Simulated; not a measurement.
# Yb2Zn2Sn2, PBEsol: a self-consistent calculation at fixed positions

Program: an electronic-structure code (development build), plane waves with its own PAW datasets. The cell is strained, with displaced atoms. It was generated, and needn't be a real material.

## Input

Lengths are in Å, energies in eV and positions fractional. Keys for the starting density, mixing and convergence are left out.

```yaml
crystal:
  lattice:
    - [2.352014, 4.103029, 0.039102]
    - [-2.33058, 4.090654, 0.014091]
    - [0.040218, 0.049386, 7.623752]
  atoms:
    - { symbol: Yb, position: [0.995783, 0.002424, 0.246186] }
    - { symbol: Yb, position: [0.001768, 0.007246, 0.750945] }
    - { symbol: Zn, position: [0.321547, 0.336933, 0.061199] }
    - { symbol: Zn, position: [0.656459, 0.676001, 0.560607] }
    - { symbol: Sn, position: [0.332066, 0.33516, 0.483199] }
    - { symbol: Sn, position: [0.661349, 0.654047, 0.984397] }
kpoints:
  mp_grid: { grid: [5, 5, 3], shift: [0.0, 0.5, 0.0] }
magnetization:
  spin_polarized: false
scf:
  occupations: { method: fermi_dirac, width: 0.0571 }
  lower_state_search: "off"
hamiltonian:
  pseudopotentials: { kind: paw }
  xc: pbesol
basis:
  ecutwfc: 420
```

## Result

- Free energy: -45817.4686 eV per cell, -7636.2448 eV per atom (its zero depends on the PAW datasets)
- Energy extrapolated to zero smearing: -45817.4482 eV per cell
- Valence electrons: 100
- k-points at the start of the run: 38
- Spin: not polarised

Electrons near each atom are the smooth valence density's integral over a sphere (radii in Å: Yb 1.40, Zn 1.40, Sn 1.40). The spheres may overlap, only waves up to 11 Å⁻¹ are summed, and the values aren't ionic charges.

| Atom | Electrons |
|---|---|
| Yb 1 | 22.05 |
| Yb 2 | 22.04 |
| Zn 3 | 11.24 |
| Zn 4 | 11.23 |
| Sn 5 | 12.33 |
| Sn 6 | 12.34 |

Long-wave Fourier components of the smooth valence density, as its integral over the cell times exp(-iG·r), in electrons:

| h k l | d, Å | Re | Im |
|---|---|---|---|
| 0 0 1 | 7.623 | 0.66 | -0.13 |
| 1 1 0 | 4.096 | 18.9 | -1.67 |
| 1 0 0 | 4.074 | 18.1 | -0.59 |
| 0 1 0 | 4.056 | 17.7 | -1.15 |
| 0 0 2 | 3.812 | -4.28 | -9.88 |
| 1 1 1 | 3.628 | 9.95 | -1.86 |
| 1 0 1 | 3.617 | -5.75 | 0.91 |
| 1 1 -1 | 3.589 | -7.81 | -2.38 |
| 0 1 -1 | 3.585 | 6.52 | 0.55 |
| 0 1 1 | 3.577 | -7.71 | 1.00 |
| 1 0 -1 | 3.570 | 8.18 | 1.62 |
| 1 1 2 | 2.809 | -44.4 | 3.98 |
| 1 0 2 | 2.805 | -45.2 | 2.63 |
| 0 1 -2 | 2.781 | -45.3 | -2.20 |

This state isn't known to be the ground state.
